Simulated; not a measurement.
# Al2O4H2, r2SCAN: a self-consistent calculation at fixed positions

Program: an electronic-structure code (development build), plane waves with its own PAW datasets. The cell matches entry 9017380 of the Crystallography Open Database, at 1.022 times its volume per atom. It carries a charge of -1 e.

## Input

Lengths are in Å, energies in eV and positions fractional. Keys for the starting density, mixing and convergence are left out.

```yaml
crystal:
  lattice:
    - [2.896876, 0.0, 0.0]
    - [1.448438, -6.164422, 0.0]
    - [0.0, 0.0, -3.735922]
  atoms:
    - { symbol: Al, position: [0.6834, 0.6332, 0.75] }
    - { symbol: Al, position: [0.3166, 0.3668, 0.25] }
    - { symbol: O, position: [0.2901, 0.4198, 0.7687] }
    - { symbol: O, position: [0.7099, 0.5802, 0.2687] }
    - { symbol: O, position: [0.0818, 0.8364, 0.7656] }
    - { symbol: O, position: [0.9182, 0.1636, 0.2656] }
    - { symbol: H, position: [0.0202, 0.9596, 0.6196] }
    - { symbol: H, position: [0.9798, 0.0404, 0.1196] }
kpoints:
  mp_grid: { grid: [6, 3, 5], shift: [0.0, 0.0, 0.0] }
magnetization:
  spin_polarized: false
scf:
  occupations: { method: fermi_dirac, width: 0.1021 }
  lower_state_search: "off"
hamiltonian:
  pseudopotentials: { kind: paw }
  xc: r2scan
total_charge: -1
basis:
  ecutwfc: 500
```

## Result

- Free energy: -3384.2973 eV per cell, -423.0372 eV per atom (its zero depends on the PAW datasets)
- Energy extrapolated to zero smearing: -3384.2785 eV per cell
- Valence electrons: 33
- k-points at the start of the run: 30
- Spin: not polarised

Electrons near each atom are the smooth valence density's integral over a sphere (radii in Å: Al 1.40, O 0.95, H 0.66). The spheres may overlap, only waves up to 11 Å⁻¹ are summed, and the values aren't ionic charges.

| Atom | Electrons |
|---|---|
| Al 1 | 3.87 |
| Al 2 | 3.87 |
| O 3 | 5.98 |
| O 4 | 5.98 |
| O 5 | 6.06 |
| O 6 | 6.06 |
| H 7 | 1.16 |
| H 8 | 1.16 |

Long-wave Fourier components of the smooth valence density, as the integral over the cell of the density times exp(-iG·r), in electrons:

| h k l | d, Å | Re | Im |
|---|---|---|---|
| 0 1 0 | 6.164 | -4.95 | 0.00 |
| 0 1 1 | 3.195 | -4.50 | 0.01 |
| 0 1 -1 | 3.195 | 4.50 | 0.01 |
| 0 2 0 | 3.082 | 1.46 | 0.00 |
| 1 0 0 | 2.820 | 6.05 | 0.00 |
| 1 1 0 | 2.820 | 6.05 | 0.00 |
| 0 2 1 | 2.377 | -13.1 | 1.19 |
| 0 2 -1 | 2.377 | 13.1 | 1.19 |
| 1 2 0 | 2.368 | 6.22 | 0.00 |
| 1 -1 0 | 2.368 | 6.22 | 0.00 |
| 1 0 1 | 2.251 | 10.5 | -1.09 |
| 1 0 -1 | 2.251 | -10.5 | -1.09 |
| 1 1 1 | 2.251 | -10.5 | 1.09 |
| 1 1 -1 | 2.251 | 10.5 | 1.09 |

This state isn't known to be the ground state.
